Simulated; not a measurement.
# La3N3, PBE: a self-consistent calculation at fixed positions

Program: an electronic-structure code (development build), plane waves with its own PAW datasets. The cell is a slab in vacuum. It was generated, and needn't be a real material.

## Input

Lengths are in Å, energies in eV and positions fractional. Keys for the starting density, mixing and convergence are left out.

```yaml
crystal:
  lattice:
    - [3.654494, 0.0, 0.0]
    - [1.840302, -3.192328, 0.0]
    - [0.0, 0.0, 16.216303]
  atoms:
    - { symbol: La, position: [0.122364, 0.080057, 0.031449] }
    - { symbol: La, position: [0.492911, 0.398465, 0.228244] }
    - { symbol: La, position: [0.780495, 0.716761, 0.411888] }
    - { symbol: "N", position: [0.721669, 0.778325, 0.140857] }
    - { symbol: "N", position: [0.138867, 0.031801, 0.320911] }
    - { symbol: "N", position: [0.479468, 0.34531, 0.507917] }
kpoints:
  mp_grid: { grid: [6, 6, 1], shift: [0.5, 0.0, 0.0] }
magnetization:
  spin_polarized: false
scf:
  occupations: { method: fermi_dirac }
  lower_state_search: "off"
hamiltonian:
  pseudopotentials: { kind: paw }
  xc: pbe
basis:
  ecutwfc: 420
```

## Result

- Free energy: -19904.2160 eV per cell, -3317.3693 eV per atom (its zero depends on the PAW datasets)
- Energy extrapolated to zero smearing: -19904.0633 eV per cell
- Valence electrons: 48
- k-points at the start of the run: 18
- Spin: not polarised

Electrons near each atom are the smooth valence density's integral over a sphere (radii in Å: La 1.40, N 1.02). The spheres may overlap, only waves up to 11 Å⁻¹ are summed, and the values aren't ionic charges.

| Atom | Electrons |
|---|---|
| La 1 | 8.24 |
| La 2 | 8.38 |
| La 3 | 8.30 |
| N 4 | 4.71 |
| N 5 | 4.78 |
| N 6 | 4.39 |

Long-wave Fourier components of the smooth valence density, as its integral over the cell times exp(-iG·r), in electrons:

| h k l | d, Å | Re | Im |
|---|---|---|---|
| 0 0 1 | 16.216 | -1.23 | -26.1 |
| 0 0 2 | 8.108 | 4.52 | 0.55 |
| 0 0 3 | 5.405 | 0.03 | -5.35 |
| 0 0 4 | 4.054 | 5.04 | 0.27 |
| 0 0 5 | 3.243 | 2.39 | -2.44 |
| 0 1 0 | 3.192 | 1.59 | -0.43 |
| 1 1 0 | 3.177 | 0.00 | -1.48 |
| 1 0 0 | 3.166 | -2.26 | 1.45 |
| 0 1 1 | 3.132 | 6.20 | -1.10 |
| 0 1 -1 | 3.132 | 3.23 | 0.15 |
| 1 1 1 | 3.118 | -0.47 | -5.23 |
| 1 1 -1 | 3.118 | 1.86 | -5.15 |
| 1 0 1 | 3.107 | 5.39 | -1.06 |
| 1 0 -1 | 3.107 | 2.02 | -4.06 |

This state isn't known to be the ground state.
